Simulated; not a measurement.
# Dy4Ge4Zr2, PBE: a self-consistent calculation at fixed positions

Program: an electronic-structure code (development build), plane waves with its own PAW datasets. The cell is a known structure type with other elements put in, at an estimated volume. It was generated, and needn't be a real material.

## Input

Lengths are in Å, energies in eV and positions fractional. Keys for the starting density, mixing and convergence are left out.

```yaml
crystal:
  lattice:
    - [7.18924745, 0.0, 0.0]
    - [0.0, 7.18924745, 0.0]
    - [0.0, 0.0, 4.39507891]
  atoms:
    - { symbol: Dy, position: [0.17662, 0.67662, 0.5], spin: 5.0 }
    - { symbol: Dy, position: [0.32338, 0.17662, 0.5], spin: 5.0 }
    - { symbol: Dy, position: [0.82338, 0.32338, 0.5], spin: 5.0 }
    - { symbol: Dy, position: [0.67662, 0.82338, 0.5], spin: 5.0 }
    - { symbol: Ge, position: [0.6275, 0.1275, 0.0] }
    - { symbol: Ge, position: [0.8725, 0.6275, 0.0] }
    - { symbol: Ge, position: [0.3725, 0.8725, 0.0] }
    - { symbol: Ge, position: [0.1275, 0.3725, 0.0] }
    - { symbol: Zr, position: [0.0, 0.0, 0.0] }
    - { symbol: Zr, position: [0.5, 0.5, 0.0] }
kpoints:
  mp_grid: { grid: [3, 3, 4], shift: [0.0, 0.0, 0.0] }
magnetization:
  spin_polarized: true
scf:
  occupations: { method: tetrahedron }
hamiltonian:
  pseudopotentials: { kind: paw }
  xc: pbe
basis:
  ecutwfc: 420
```

## Result

- Free energy: -67975.5408 eV per cell, -6797.5541 eV per atom (its zero depends on the PAW datasets)
- Valence electrons: 160
- k-points at the start of the run: 19 (the crystal's symmetry wasn't imposed)
- Spin: collinear
- Total spin moment of the cell: about 19.1 μB

Electrons near each atom are the smooth valence density's integral over a sphere (radii in Å: Dy 1.40, Ge 1.40, Zr 1.40). The spheres may overlap, only waves up to 11 Å⁻¹ are summed, and the values aren't ionic charges. The spin moments are the program's own, from other spheres that don't overlap.

| Atom | Electrons | Spin moment, μB |
|---|---|---|
| Dy 1 | 17.87 | 4.70 |
| Dy 2 | 17.87 | 4.70 |
| Dy 3 | 17.87 | 4.70 |
| Dy 4 | 17.87 | 4.70 |
| Ge 5 | 13.15 | 0.00 |
| Ge 6 | 13.15 | 0.00 |
| Ge 7 | 13.15 | 0.00 |
| Ge 8 | 13.15 | 0.00 |
| Zr 9 | 9.91 | 0.05 |
| Zr 10 | 9.92 | -0.06 |

Long-wave Fourier components of the smooth valence density, as its integral over the cell times exp(-iG·r), in electrons:

| h k l | d, Å | Re | Im |
|---|---|---|---|
| 1 1 0 | 5.084 | -18.3 | 0.00 |
| 1 -1 0 | 5.084 | -18.3 | 0.00 |
| 0 0 1 | 4.395 | 0.61 | 0.00 |
| 0 2 0 | 3.595 | -21.4 | 0.00 |
| 2 0 0 | 3.595 | -21.4 | 0.00 |
| 1 1 1 | 3.325 | 3.87 | 0.00 |
| 1 1 -1 | 3.325 | 3.87 | 0.00 |
| 1 -1 1 | 3.325 | 3.88 | 0.00 |
| 1 -1 -1 | 3.325 | 3.88 | 0.00 |
| 1 2 0 | 3.215 | -8.60 | 0.00 |
| 1 -2 0 | 3.215 | 8.61 | 0.00 |
| 2 1 0 | 3.215 | 8.61 | 0.00 |
| 2 -1 0 | 3.215 | -8.60 | 0.00 |
| 0 2 1 | 2.783 | 38.1 | 0.00 |

A later search on this cell and these settings reached a state 3.0 meV per atom lower, so the state above isn't the ground state. An open f shell has many self-consistent states, and a run often ends in a higher one.
